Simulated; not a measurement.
# K2PtCl6, a composed functional: a self-consistent calculation at fixed positions

Program: an electronic-structure code (development build), plane waves with its own PAW datasets. The cell is disordered. It was generated, and needn't be a real material.

## Input

Lengths are in Å, energies in eV and positions fractional. Keys for the starting density, mixing and convergence are left out.

```yaml
crystal:
  lattice:
    - [5.609263, 0.146133, 0.331615]
    - [-0.206577, 6.411497, 1.172417]
    - [0.94862, -0.10563, 7.197945]
  atoms:
    - { symbol: K, position: [0.555767, 0.171113, 0.318404] }
    - { symbol: K, position: [0.120804, 0.511281, 0.012569] }
    - { symbol: Pt, position: [0.738832, 0.066664, 0.856316] }
    - { symbol: Cl, position: [0.66607, 0.665225, 0.774337] }
    - { symbol: Cl, position: [0.110891, 0.322248, 0.619119] }
    - { symbol: Cl, position: [0.108192, 0.994856, 0.105417] }
    - { symbol: Cl, position: [0.436626, 0.67518, 0.309185] }
    - { symbol: Cl, position: [0.829225, 0.565684, 0.441441] }
    - { symbol: Cl, position: [0.295326, 0.965132, 0.751719] }
kpoints:
  mp_grid: { grid: [3, 3, 3], shift: [0.5, 0.5, 0.5] }
magnetization:
  spin_polarized: false
scf:
  occupations: { method: fermi_dirac }
  lower_state_search: "off"
hamiltonian:
  pseudopotentials: { kind: paw }
  xc: { exchange: r2scan, correlation: pbe }
basis:
  ecutwfc: 500
```

## Result

- Free energy: -22124.9787 eV per cell, -2458.3310 eV per atom (its zero depends on the PAW datasets)
- Energy extrapolated to zero smearing: -22124.8518 eV per cell
- Valence electrons: 78
- k-points at the start of the run: 14
- Spin: not polarised

Electrons near each atom are the smooth valence density's integral over a sphere (radii in Å: K 1.40, Pt 1.40, Cl 1.28). The spheres may overlap, only waves up to 11 Å⁻¹ are summed, and the values aren't ionic charges.

| Atom | Electrons |
|---|---|
| K 1 | 7.80 |
| K 2 | 7.80 |
| Pt 3 | 16.43 |
| Cl 4 | 6.11 |
| Cl 5 | 6.06 |
| Cl 6 | 6.15 |
| Cl 7 | 6.10 |
| Cl 8 | 6.03 |
| Cl 9 | 6.10 |

Long-wave Fourier components of the smooth valence density, as the integral over the cell of the density times exp(-iG·r), in electrons:

| h k l | d, Å | Re | Im |
|---|---|---|---|
| 0 0 1 | 7.037 | 7.88 | 9.74 |
| 0 1 0 | 6.435 | 8.59 | -3.27 |
| 1 0 0 | 5.518 | -0.83 | 7.64 |
| 0 1 1 | 5.185 | 13.8 | 9.85 |
| 1 0 1 | 4.809 | -2.82 | 4.58 |
| 0 1 -1 | 4.407 | 8.56 | -9.25 |
| 1 -1 0 | 4.245 | -8.61 | 9.22 |
| 1 1 0 | 4.136 | -3.74 | 3.45 |
| 1 1 1 | 4.025 | 7.45 | 6.74 |
| 1 0 -1 | 3.990 | 14.1 | -3.52 |
| 1 -1 1 | 3.700 | -13.9 | 9.74 |
| 1 -1 -1 | 3.573 | 6.57 | 8.79 |
| 0 0 2 | 3.518 | -7.85 | 14.1 |
| 0 1 2 | 3.322 | -11.4 | 5.61 |

This state isn't known to be the ground state.
